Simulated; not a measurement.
# Zn2CaSb2, HSE06: a self-consistent calculation at fixed positions

Program: an electronic-structure code (development build), plane waves with its own PAW datasets. The cell is strained, with displaced atoms. It was generated, and needn't be a real material.

## Input

Lengths are in Å, energies in eV and positions fractional. Keys for the starting density, mixing and convergence are left out.

```yaml
crystal:
  lattice:
    - [4.644778, -0.028567, 0.088028]
    - [-2.347129, 4.08121, -0.024847]
    - [0.147948, 0.037198, 7.291752]
  atoms:
    - { symbol: Zn, position: [0.329187, 0.662334, 0.639795] }
    - { symbol: Zn, position: [0.661635, 0.330836, 0.365395] }
    - { symbol: Ca, position: [0.99612, 0.000142, 0.000948] }
    - { symbol: Sb, position: [0.337909, 0.656413, 0.256502] }
    - { symbol: Sb, position: [0.644308, 0.319032, 0.746201] }
kpoints:
  mp_grid: { grid: [3, 3, 2], shift: [0, 0, 0] }
magnetization:
  spin_polarized: false
scf:
  occupations: { method: fermi_dirac, width: 0.0481 }
hamiltonian:
  pseudopotentials: { kind: paw }
  xc: hse06
basis:
  ecutwfc: 420
```

## Result

The hybrid ran on the mesh above. Its free energy and density were then corrected to a 5×5×3 mesh, by adding the change that a PBE run showed between the two meshes.

- Free energy: -21435.5125 eV per cell, -4287.1025 eV per atom (its zero depends on the PAW datasets)
- Valence electrons: 64
- k-points at the start of the run: 10
- Spin: not polarised

Electrons near each atom are the smooth valence density's integral over a sphere (radii in Å: Zn 1.40, Ca 1.40, Sb 1.40). The spheres may overlap, only waves up to 11 Å⁻¹ are summed, and the values aren't ionic charges.

| Atom | Electrons |
|---|---|
| Zn 1 | 11.02 |
| Zn 2 | 11.02 |
| Ca 3 | 8.35 |
| Sb 4 | 13.21 |
| Sb 5 | 13.21 |

Long-wave Fourier components of the smooth valence density, as its integral over the cell times exp(-iG·r), in electrons:

| h k l | d, Å | Re | Im |
|---|---|---|---|
| 0 0 1 | 7.287 | -6.65 | 0.19 |
| 0 1 0 | 4.066 | -13.7 | -1.06 |
| 1 -1 0 | 4.053 | -12.3 | 0.31 |
| 1 0 0 | 4.010 | -15.4 | -0.82 |
| 0 0 2 | 3.644 | -17.0 | 0.37 |
| 1 -1 1 | 3.587 | 18.7 | -0.38 |
| 1 0 1 | 3.572 | 8.00 | -0.44 |
| 0 1 1 | 3.567 | 18.3 | 1.16 |
| 0 1 -1 | 3.536 | 6.93 | -0.78 |
| 1 -1 -1 | 3.499 | 6.23 | 0.85 |
| 1 0 -1 | 3.457 | 16.8 | 0.99 |
| 1 0 2 | 2.751 | 2.98 | 0.52 |
| 1 -1 2 | 2.750 | 26.4 | -0.55 |
| 0 1 2 | 2.728 | 27.0 | 0.20 |

This state isn't known to be the ground state.
